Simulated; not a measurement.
# NaRuZr2F11, PBE: a self-consistent calculation at fixed positions

Program: an electronic-structure code (development build), plane waves with its own PAW datasets. The cell is a known structure type with other elements put in, then strained and with its atoms displaced. It was generated, and needn't be a real material.

## Input

Lengths are in Å, energies in eV and positions fractional. Keys for the starting density, mixing and convergence are left out.

```yaml
crystal:
  lattice:
    - [4.615251, 3.414763, 0.045378]
    - [4.64784, -3.458713, 0.003718]
    - [3.469545, -0.059797, -6.972145]
  atoms:
    - { symbol: Na, position: [0.991463, 0.992311, 0.011185] }
    - { symbol: Ru, position: [0.016767, 0.999009, 0.501433] }
    - { symbol: Zr, position: [0.500971, 0.511631, 0.766382] }
    - { symbol: Zr, position: [0.487247, 0.500413, 0.227253] }
    - { symbol: F, position: [0.503217, 0.506826, 0.492781] }
    - { symbol: F, position: [0.330964, 0.675692, 0.988768] }
    - { symbol: F, position: [0.681206, 0.318177, 0.999638] }
    - { symbol: F, position: [0.249749, 0.229557, 0.362237] }
    - { symbol: F, position: [0.738021, 0.749764, 0.653981] }
    - { symbol: F, position: [0.276902, 0.26198, 0.886613] }
    - { symbol: F, position: [0.741019, 0.729016, 0.098839] }
    - { symbol: F, position: [0.229884, 0.814903, 0.686606] }
    - { symbol: F, position: [0.206516, 0.771122, 0.315479] }
    - { symbol: F, position: [0.774551, 0.17658, 0.3359] }
    - { symbol: F, position: [0.828158, 0.216057, 0.674111] }
kpoints:
  mp_grid: { grid: [4, 4, 3], shift: [0.0, 0.5, 0.5] }
magnetization:
  spin_polarized: false
scf:
  occupations: { method: fermi_dirac }
  lower_state_search: "off"
hamiltonian:
  pseudopotentials: { kind: paw }
  xc: pbe
total_charge: 1
basis:
  ecutwfc: 420
```

## Result

- Free energy: -24645.1946 eV per cell, -1643.0130 eV per atom (its zero depends on the PAW datasets)
- Energy extrapolated to zero smearing: -24645.0642 eV per cell
- Valence electrons: 125
- k-points at the start of the run: 24
- Spin: not polarised

Electrons near each atom are the smooth valence density's integral over a sphere (radii in Å: Na 1.40, Ru 1.40, Zr 1.40, F 0.96). The spheres may overlap, only waves up to 11 Å⁻¹ are summed, and the values aren't ionic charges.

| Atom | Electrons |
|---|---|
| Na 1 | 8.36 |
| Ru 2 | 15.04 |
| Zr 3 | 10.24 |
| Zr 4 | 10.07 |
| F 5 | 6.74 |
| F 6 | 6.76 |
| F 7 | 6.73 |
| F 8 | 6.74 |
| F 9 | 6.72 |
| F 10 | 6.71 |
| F 11 | 6.70 |
| F 12 | 6.74 |
| F 13 | 6.73 |
| F 14 | 6.69 |
| F 15 | 6.69 |

Long-wave Fourier components of the smooth valence density, as its integral over the cell times exp(-iG·r), in electrons:

| h k l | d, Å | Re | Im |
|---|---|---|---|
| 0 0 1 | 6.990 | -6.12 | 0.98 |
| 0 1 0 | 5.305 | -1.70 | 1.52 |
| 1 0 0 | 5.290 | -4.55 | -1.64 |
| 0 1 1 | 4.980 | -13.3 | 1.25 |
| 1 0 1 | 4.906 | -12.0 | 1.44 |
| 1 1 1 | 4.565 | -4.33 | 2.36 |
| 1 1 0 | 4.157 | 52.2 | -2.70 |
| 1 0 -1 | 3.757 | -6.86 | 1.95 |
| 0 1 -1 | 3.735 | -7.62 | 2.14 |
| 1 1 2 | 3.557 | 2.27 | -0.28 |
| 0 0 2 | 3.495 | 7.76 | 0.75 |
| 1 -1 0 | 3.436 | 32.9 | 1.01 |
| 0 1 2 | 3.409 | 35.7 | -2.39 |
| 1 0 2 | 3.365 | 36.8 | -0.48 |

This state isn't known to be the ground state.
